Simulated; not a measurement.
# Y2O4Cu2, r2SCAN +U: a self-consistent calculation at fixed positions

Program: an electronic-structure code (development build), plane waves with its own PAW datasets. The cell matches entry 1531596 of the Crystallography Open Database, at 1.020 times its volume per atom.

## Input

Lengths are in Å, energies in eV and positions fractional. Keys for the starting density, mixing and convergence are left out.

```yaml
crystal:
  lattice:
    - [3.5615486, 0.0, 0.0]
    - [-1.7807743, 3.08438744, 0.0]
    - [0.0, 0.0, 11.47662665]
  atoms:
    - { symbol: "Y", position: [0.0, 0.0, 0.0] }
    - { symbol: "Y", position: [0.0, 0.0, 0.5] }
    - { symbol: O, position: [0.3333, 0.6667, 0.0905] }
    - { symbol: O, position: [0.6666, 0.3333, 0.5905] }
    - { symbol: O, position: [0.3333, 0.6667, 0.4095] }
    - { symbol: O, position: [0.6667, 0.3334, 0.9095] }
    - { symbol: Cu, position: [0.3333, 0.6667, 0.25] }
    - { symbol: Cu, position: [0.6666, 0.3333, 0.75] }
kpoints:
  mp_grid: { grid: [6, 6, 2], shift: [0.0, 0.0, 0.5] }
magnetization:
  spin_polarized: true
scf:
  occupations: { method: fermi_dirac }
hamiltonian:
  pseudopotentials: { kind: paw }
  xc: r2scan
  hubbard:
    projectors: all-electron-ortho-atomic
    sites: [{ species: Cu, l: d, u: 4.25, j: 0.46 }]
basis:
  ecutwfc: 500
```

## Result

- Free energy: -23265.5198 eV per cell, -2908.1900 eV per atom (its zero depends on the PAW datasets)
- Energy extrapolated to zero smearing: -23265.5198 eV per cell
- Valence electrons: 84
- k-points at the start of the run: 36
- Spin: collinear, with every site's spin moment under 0.01 μB

Electrons near each atom are the smooth valence density's integral over a sphere (radii in Å: Y 1.40, O 0.95, Cu 1.40). The spheres may overlap, only waves up to 11 Å⁻¹ are summed, and the values aren't ionic charges.

| Atom | Electrons |
|---|---|
| Y 1 | 8.93 |
| Y 2 | 8.92 |
| O 3 | 5.76 |
| O 4 | 5.76 |
| O 5 | 5.76 |
| O 6 | 5.76 |
| Cu 7 | 19.02 |
| Cu 8 | 19.02 |

Long-wave Fourier components of the smooth valence density, as its integral over the cell times exp(-iG·r), in electrons:

| h k l | d, Å | Re | Im |
|---|---|---|---|
| 0 0 2 | 5.738 | -8.40 | 0.00 |
| 1 0 0 | 3.084 | -13.3 | -0.01 |
| 1 -1 0 | 3.084 | -13.3 | -0.01 |
| 0 1 0 | 3.084 | -13.3 | 0.00 |
| 1 0 1 | 2.979 | -33.6 | -0.01 |
| 1 0 -1 | 2.979 | 33.6 | 0.01 |
| 1 -1 1 | 2.979 | 33.6 | 0.01 |
| 1 -1 -1 | 2.979 | -33.6 | -0.01 |
| 0 1 1 | 2.979 | 33.6 | 0.00 |
| 0 1 -1 | 2.979 | -33.6 | 0.00 |
| 0 0 4 | 2.869 | 27.4 | 0.00 |
| 1 0 2 | 2.717 | 19.7 | 0.01 |
| 1 0 -2 | 2.717 | 19.7 | 0.00 |
| 1 -1 2 | 2.717 | 19.7 | 0.00 |

This state isn't known to be the ground state.
